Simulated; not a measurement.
# I4Os2, a composed functional: a self-consistent calculation at fixed positions

Program: an electronic-structure code (development build), plane waves with its own PAW datasets. The cell is a known structure type with other elements put in, then strained and with its atoms displaced. It was generated, and needn't be a real material.

## Input

Lengths are in Å, energies in eV and positions fractional. Keys for the starting density, mixing and convergence are left out.

```yaml
crystal:
  lattice:
    - [4.043403, 0.08771, -0.028167]
    - [0.08771, 4.092276, 0.058456]
    - [-0.080413, 0.166884, 12.054537]
  atoms:
    - { symbol: I, position: [0.981519, 0.505664, 0.128695] }
    - { symbol: I, position: [0.980252, 0.487353, 0.641667] }
    - { symbol: I, position: [0.480176, 0.990896, 0.354307] }
    - { symbol: I, position: [0.493702, 0.972989, 0.850634] }
    - { symbol: Os, position: [0.004502, 0.011606, 0.002555] }
    - { symbol: Os, position: [0.504494, 0.472445, 0.506882] }
kpoints:
  mp_grid: { grid: [3, 3, 1], shift: [0, 0, 0] }
magnetization:
  spin_polarized: false
scf:
  occupations: { method: fermi_dirac, width: 0.0373 }
hamiltonian:
  pseudopotentials: { kind: paw }
  xc: { exchange: pbe, correlation: pbe, exx: { coeff: 0.1 } }
basis:
  ecutwfc: 420
```

## Result

The hybrid ran on the mesh above. Its free energy and density were then corrected to a 5×5×2 mesh, by adding the change that a PBE run showed between the two meshes.

- Free energy: -52819.9747 eV per cell, -8803.3291 eV per atom (its zero depends on the PAW datasets)
- Valence electrons: 100
- k-points at the start of the run: 5
- Spin: not polarised

Electrons near each atom are the smooth valence density's integral over a sphere (radii in Å: I 1.40, Os 1.40). The spheres may overlap, only waves up to 11 Å⁻¹ are summed, and the values aren't ionic charges.

| Atom | Electrons |
|---|---|
| I 1 | 15.18 |
| I 2 | 15.15 |
| I 3 | 15.06 |
| I 4 | 15.06 |
| Os 5 | 14.68 |
| Os 6 | 14.62 |

Long-wave Fourier components of the smooth valence density, as the integral over the cell of the density times exp(-iG·r), in electrons:

| h k l | d, Å | Re | Im |
|---|---|---|---|
| 0 0 1 | 12.050 | 0.70 | 1.52 |
| 0 0 2 | 6.025 | 15.6 | -2.44 |
| 0 1 0 | 4.088 | 0.09 | -0.53 |
| 1 0 0 | 4.040 | -0.15 | 0.95 |
| 0 0 3 | 4.017 | 1.47 | -2.38 |
| 0 1 1 | 3.905 | 21.2 | 1.51 |
| 1 0 -1 | 3.848 | 24.0 | 0.34 |
| 0 1 -1 | 3.838 | 20.9 | 4.06 |
| 1 0 1 | 3.814 | 22.0 | -0.29 |
| 0 1 2 | 3.429 | -6.22 | 40.8 |
| 1 0 -2 | 3.378 | -1.02 | 42.4 |
| 0 1 -2 | 3.339 | -0.09 | -46.0 |
| 1 0 2 | 3.333 | 7.65 | -41.7 |
| 0 0 4 | 3.013 | -18.3 | -8.08 |

This state isn't known to be the ground state.
